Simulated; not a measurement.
# Cd2Rb4Na2Te11In, r2SCAN: a self-consistent calculation at fixed positions

Program: an electronic-structure code (development build), plane waves with its own PAW datasets. The cell is a crystal's, with a point defect. It was generated, and needn't be a real material.

## Input

Lengths are in Å, energies in eV and positions fractional. Keys for the starting density, mixing and convergence are left out.

```yaml
crystal:
  lattice:
    - [-5.196263, -0.082376, 5.277275]
    - [5.346102, -0.060755, 5.427114]
    - [0.021621, 10.867534, -0.143131]
  atoms:
    - { symbol: Cd, position: [0.969931, 0.996362, 0.99472] }
    - { symbol: Cd, position: [0.505895, 0.480821, 0.506858] }
    - { symbol: Rb, position: [0.004242, 0.506614, 0.250097] }
    - { symbol: Rb, position: [0.508881, 0.99787, 0.758901] }
    - { symbol: Rb, position: [0.000544, 0.498004, 0.747231] }
    - { symbol: Rb, position: [0.500753, 0.991406, 0.24339] }
    - { symbol: Na, position: [0.011342, 0.011508, 0.514468] }
    - { symbol: Na, position: [0.495561, 0.517149, 0.000216] }
    - { symbol: Te, position: [0.247708, 0.769157, 0.510126] }
    - { symbol: Te, position: [0.774188, 0.236584, 0.992425] }
    - { symbol: Te, position: [0.014622, 0.002265, 0.239539] }
    - { symbol: Te, position: [0.508532, 0.508316, 0.745971] }
    - { symbol: Te, position: [0.226224, 0.75777, 0.996298] }
    - { symbol: Te, position: [0.757351, 0.255048, 0.481176] }
    - { symbol: Te, position: [0.983942, 0.990105, 0.760897] }
    - { symbol: Te, position: [0.487017, 0.507102, 0.268385] }
    - { symbol: Te, position: [0.246997, 0.227492, 0.010771] }
    - { symbol: Te, position: [0.742743, 0.741303, 0.517218] }
    - { symbol: In, position: [0.263403, 0.240537, 0.489211] }
    - { symbol: Te, position: [0.788636, 0.771461, 0.992206] }
kpoints:
  mp_grid: { grid: [3, 3, 2], shift: [0.5, 0.5, 0.0] }
magnetization:
  spin_polarized: false
scf:
  occupations: { method: fermi_dirac, width: 0.0215 }
  lower_state_search: "off"
hamiltonian:
  pseudopotentials: { kind: paw }
  xc: r2scan
basis:
  ecutwfc: 500
```

## Result

- Free energy: -115178.5995 eV per cell, -5758.9300 eV per atom (its zero depends on the PAW datasets)
- Energy extrapolated to zero smearing: -115178.5838 eV per cell
- Valence electrons: 283
- k-points at the start of the run: 10
- Spin: not polarised

Electrons near each atom are the smooth valence density's integral over a sphere (radii in Å: Cd 1.40, Rb 1.40, Na 1.40, Te 1.40, In 1.40). The spheres may overlap, only waves up to 11 Å⁻¹ are summed, and the values aren't ionic charges.

| Atom | Electrons |
|---|---|
| Cd 1 | 19.79 |
| Cd 2 | 19.21 |
| Rb 3 | 7.47 |
| Rb 4 | 7.48 |
| Rb 5 | 7.47 |
| Rb 6 | 7.47 |
| Na 7 | 8.76 |
| Na 8 | 8.51 |
| Te 9 | 14.07 |
| Te 10 | 14.28 |
| Te 11 | 14.09 |
| Te 12 | 14.15 |
| Te 13 | 14.12 |
| Te 14 | 14.19 |
| Te 15 | 14.16 |
| Te 16 | 14.13 |
| Te 17 | 14.06 |
| Te 18 | 14.07 |
| In 19 | 11.39 |
| Te 20 | 14.43 |

Long-wave Fourier components of the smooth valence density, as its integral over the cell times exp(-iG·r), in electrons:

| h k l | d, Å | Re | Im |
|---|---|---|---|
| 0 0 1 | 10.865 | 3.73 | 3.11 |
| 0 1 0 | 7.616 | 7.21 | 4.16 |
| 1 0 0 | 7.404 | 6.89 | 5.82 |
| 0 1 -1 | 6.283 | 35.1 | 0.85 |
| 0 1 1 | 6.191 | 22.2 | 1.86 |
| 1 0 -1 | 6.181 | 37.4 | -0.59 |
| 1 0 1 | 6.058 | 23.7 | 0.72 |
| 0 0 2 | 5.432 | 73.1 | 2.03 |
| 1 1 0 | 5.349 | 79.4 | 3.21 |
| 1 -1 0 | 5.270 | 73.2 | -2.52 |
| 1 1 -1 | 4.851 | -0.61 | 7.44 |
| 1 -1 -1 | 4.750 | 2.45 | 4.42 |
| 1 1 1 | 4.749 | -4.56 | 10.7 |
| 1 -1 1 | 4.733 | 2.08 | 9.28 |

This state isn't known to be the ground state.
